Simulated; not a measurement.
# Se8Ta4, PBEsol: a self-consistent calculation at fixed positions

Program: an electronic-structure code (development build), plane waves with its own PAW datasets. The cell is disordered. It was generated, and needn't be a real material.

## Input

Lengths are in Å, energies in eV and positions fractional. Keys for the starting density, mixing and convergence are left out.

```yaml
crystal:
  lattice:
    - [6.853145, 0.605237, 0.065314]
    - [0.661225, 6.196241, -0.929079]
    - [-1.541021, 0.564335, 6.790973]
  atoms:
    - { symbol: Se, position: [0.054902, 0.927073, 0.997357] }
    - { symbol: Se, position: [0.592195, 0.037114, 0.029046] }
    - { symbol: Se, position: [0.62153, 0.362304, 0.30155] }
    - { symbol: Se, position: [0.437173, 0.697079, 0.08499] }
    - { symbol: Se, position: [0.166054, 0.550877, 0.803045] }
    - { symbol: Se, position: [0.873967, 0.735522, 0.2207] }
    - { symbol: Se, position: [0.187999, 0.383259, 0.147021] }
    - { symbol: Se, position: [0.024908, 0.117985, 0.662303] }
    - { symbol: Ta, position: [0.764661, 0.397167, 0.914793] }
    - { symbol: Ta, position: [0.286008, 0.724742, 0.463442] }
    - { symbol: Ta, position: [0.40846, 0.211265, 0.582225] }
    - { symbol: Ta, position: [0.76438, 0.778727, 0.61542] }
kpoints:
  mp_grid: { grid: [3, 3, 3], shift: [0.5, 0.5, 0.5] }
magnetization:
  spin_polarized: false
scf:
  occupations: { method: fermi_dirac }
  lower_state_search: "off"
hamiltonian:
  pseudopotentials: { kind: paw }
  xc: pbesol
basis:
  ecutwfc: 420
```

## Result

- Free energy: -82609.9309 eV per cell, -6884.1609 eV per atom (its zero depends on the PAW datasets)
- Energy extrapolated to zero smearing: -82609.7325 eV per cell
- Valence electrons: 180
- k-points at the start of the run: 14
- Spin: not polarised

Electrons near each atom are the smooth valence density's integral over a sphere (radii in Å: Se 1.40, Ta 1.40). The spheres may overlap, only waves up to 11 Å⁻¹ are summed, and the values aren't ionic charges.

| Atom | Electrons |
|---|---|
| Se 1 | 14.88 |
| Se 2 | 14.84 |
| Se 3 | 14.83 |
| Se 4 | 14.92 |
| Se 5 | 14.95 |
| Se 6 | 14.90 |
| Se 7 | 14.86 |
| Se 8 | 14.85 |
| Ta 9 | 10.68 |
| Ta 10 | 10.70 |
| Ta 11 | 10.68 |
| Ta 12 | 10.66 |

Long-wave Fourier components of the smooth valence density, as its integral over the cell times exp(-iG·r), in electrons:

| h k l | d, Å | Re | Im |
|---|---|---|---|
| 0 0 1 | 6.832 | 26.3 | -7.47 |
| 1 0 0 | 6.631 | 5.27 | -5.23 |
| 0 1 0 | 6.178 | -7.90 | 9.35 |
| 1 0 -1 | 5.290 | -5.52 | -18.3 |
| 1 1 0 | 4.979 | 7.88 | 20.1 |
| 0 1 -1 | 4.702 | -9.07 | -5.35 |
| 0 1 1 | 4.471 | 9.04 | 19.5 |
| 1 1 -1 | 4.431 | -5.49 | 3.10 |
| 1 0 1 | 4.360 | 12.0 | 20.0 |
| 1 -1 0 | 4.168 | 6.53 | 2.42 |
| 1 1 1 | 3.712 | 6.42 | 4.43 |
| 1 -1 -1 | 3.703 | -2.31 | 14.0 |
| 1 -1 1 | 3.429 | -22.9 | 9.15 |
| 0 0 2 | 3.416 | 5.12 | -29.6 |

This state isn't known to be the ground state.
